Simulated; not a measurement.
# Ag3BO3, r2SCAN: a self-consistent calculation at fixed positions

Program: an electronic-structure code (development build), plane waves with its own PAW datasets. The cell is strained, with displaced atoms. It was generated, and needn't be a real material.

## Input

Lengths are in Å, energies in eV and positions fractional. Keys for the starting density, mixing and convergence are left out.

```yaml
crystal:
  lattice:
    - [4.897459, 2.804367, 1.123853]
    - [-4.907894, 2.824339, 1.119052]
    - [0.012079, -5.625433, 1.113175]
  atoms:
    - { symbol: Ag, position: [0.491864, 0.504159, 0.993484] }
    - { symbol: Ag, position: [9.4e-05, 0.500992, 0.499994] }
    - { symbol: Ag, position: [0.517142, 0.010796, 0.5171] }
    - { symbol: B, position: [0.007005, 0.009077, 0.006961] }
    - { symbol: O, position: [0.863931, 0.13274, 4.2e-05] }
    - { symbol: O, position: [0.00239, 0.855788, 0.134027] }
    - { symbol: O, position: [0.128966, 0.995494, 0.858078] }
kpoints:
  mp_grid: { grid: [6, 6, 6], shift: [0.0, 0.5, 0.0] }
magnetization:
  spin_polarized: false
scf:
  occupations: { method: fermi_dirac }
  lower_state_search: "off"
hamiltonian:
  pseudopotentials: { kind: paw }
  xc: r2scan
basis:
  ecutwfc: 500
```

## Result

- Free energy: -24672.8746 eV per cell, -3524.6964 eV per atom (its zero depends on the PAW datasets)
- Energy extrapolated to zero smearing: -24672.8674 eV per cell
- Valence electrons: 78
- k-points at the start of the run: 108
- Spin: not polarised

Electrons near each atom are the smooth valence density's integral over a sphere (radii in Å: Ag 1.40, B 1.15, O 0.95). The spheres may overlap, only waves up to 11 Å⁻¹ are summed, and the values aren't ionic charges.

| Atom | Electrons |
|---|---|
| Ag 1 | 18.03 |
| Ag 2 | 18.06 |
| Ag 3 | 18.08 |
| B 4 | 5.92 |
| O 5 | 5.96 |
| O 6 | 5.88 |
| O 7 | 5.93 |

Long-wave Fourier components of the smooth valence density, as its integral over the cell times exp(-iG·r), in electrons:

| h k l | d, Å | Re | Im |
|---|---|---|---|
| 1 -1 0 | 4.903 | -7.75 | -1.14 |
| 0 1 -1 | 4.889 | -7.74 | -2.46 |
| 1 0 -1 | 4.872 | -7.46 | 2.52 |
| 1 0 0 | 3.122 | -0.81 | 0.74 |
| 0 1 0 | 3.121 | -1.19 | -0.17 |
| 0 0 1 | 3.116 | -1.07 | 2.03 |
| 1 -2 1 | 2.831 | -14.0 | -2.17 |
| 2 -1 -1 | 2.821 | -13.8 | -0.92 |
| 1 1 -2 | 2.813 | -14.0 | -1.05 |
| 1 -1 1 | 2.633 | 37.9 | -0.03 |
| 1 1 -1 | 2.629 | 38.2 | -1.04 |
| 1 -1 -1 | 2.627 | 38.1 | 0.99 |
| 2 -2 0 | 2.451 | 27.5 | -7.54 |
| 0 2 -2 | 2.444 | 28.1 | -9.74 |

This state isn't known to be the ground state.
